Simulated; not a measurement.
# BaTiB2F6, PBE: a self-consistent calculation at fixed positions

Program: an electronic-structure code (development build), plane waves with its own PAW datasets. The cell is a known structure type with other elements put in, at an estimated volume. It was generated, and needn't be a real material.

## Input

Lengths are in Å, energies in eV and positions fractional. Keys for the starting density, mixing and convergence are left out.

```yaml
crystal:
  lattice:
    - [2.653298, 4.595647, 0.0]
    - [-2.653298, 4.595647, 0.0]
    - [-2.653298, 1.531879, 5.772695]
  atoms:
    - { symbol: Ba, position: [0.0, 0.0, 0.0] }
    - { symbol: Ti, position: [0.5, 0.0, 0.5] }
    - { symbol: B, position: [0.7658, 0.4684, 0.2974] }
    - { symbol: B, position: [0.2342, 0.5316, 0.7026] }
    - { symbol: F, position: [0.0767, 0.2869, 0.2905] }
    - { symbol: F, position: [0.6364, 0.7862, 0.2905] }
    - { symbol: F, position: [0.5774, 0.3459, 0.2905] }
    - { symbol: F, position: [0.9233, 0.7131, 0.7095] }
    - { symbol: F, position: [0.3636, 0.2138, 0.7095] }
    - { symbol: F, position: [0.4226, 0.6541, 0.7095] }
kpoints:
  mp_grid: { grid: [4, 5, 3], shift: [0.0, 0.5, 0.5] }
magnetization:
  spin_polarized: false
scf:
  occupations: { method: fermi_dirac }
  lower_state_search: "off"
hamiltonian:
  pseudopotentials: { kind: paw }
  xc: pbe
basis:
  ecutwfc: 420
```

## Result

- Free energy: -13608.0583 eV per cell, -1360.8058 eV per atom (its zero depends on the PAW datasets)
- Energy extrapolated to zero smearing: -13607.8154 eV per cell
- Valence electrons: 70
- k-points at the start of the run: 31
- Spin: not polarised

Electrons near each atom are the smooth valence density's integral over a sphere (radii in Å: Ba 1.40, Ti 1.40, B 1.15, F 0.96). The spheres may overlap, only waves up to 11 Å⁻¹ are summed, and the values aren't ionic charges.

| Atom | Electrons |
|---|---|
| Ba 1 | 7.36 |
| Ti 2 | 11.42 |
| B 3 | 4.47 |
| B 4 | 4.47 |
| F 5 | 6.82 |
| F 6 | 6.82 |
| F 7 | 6.82 |
| F 8 | 6.82 |
| F 9 | 6.82 |
| F 10 | 6.82 |

Long-wave Fourier components of the smooth valence density, as its integral over the cell times exp(-iG·r), in electrons:

| h k l | d, Å | Re | Im |
|---|---|---|---|
| 0 0 1 | 5.773 | -14.2 | 0.00 |
| 1 0 0 | 4.442 | -11.1 | 0.00 |
| 1 1 0 | 4.442 | -11.1 | 0.00 |
| 0 1 1 | 4.442 | -11.1 | 0.00 |
| 1 1 1 | 4.059 | 3.66 | 0.00 |
| 0 1 0 | 4.059 | 3.66 | 0.00 |
| 1 0 -1 | 4.059 | 3.66 | 0.00 |
| 1 0 1 | 3.151 | 23.3 | 0.00 |
| 1 1 -1 | 3.151 | 23.3 | 0.00 |
| 0 1 2 | 3.151 | 23.3 | 0.00 |
| 0 0 2 | 2.886 | -18.7 | 0.00 |
| 0 1 -1 | 2.766 | 6.46 | 0.00 |
| 1 0 -2 | 2.766 | 6.46 | 0.00 |
| 1 1 2 | 2.766 | 6.46 | 0.00 |

This state isn't known to be the ground state.
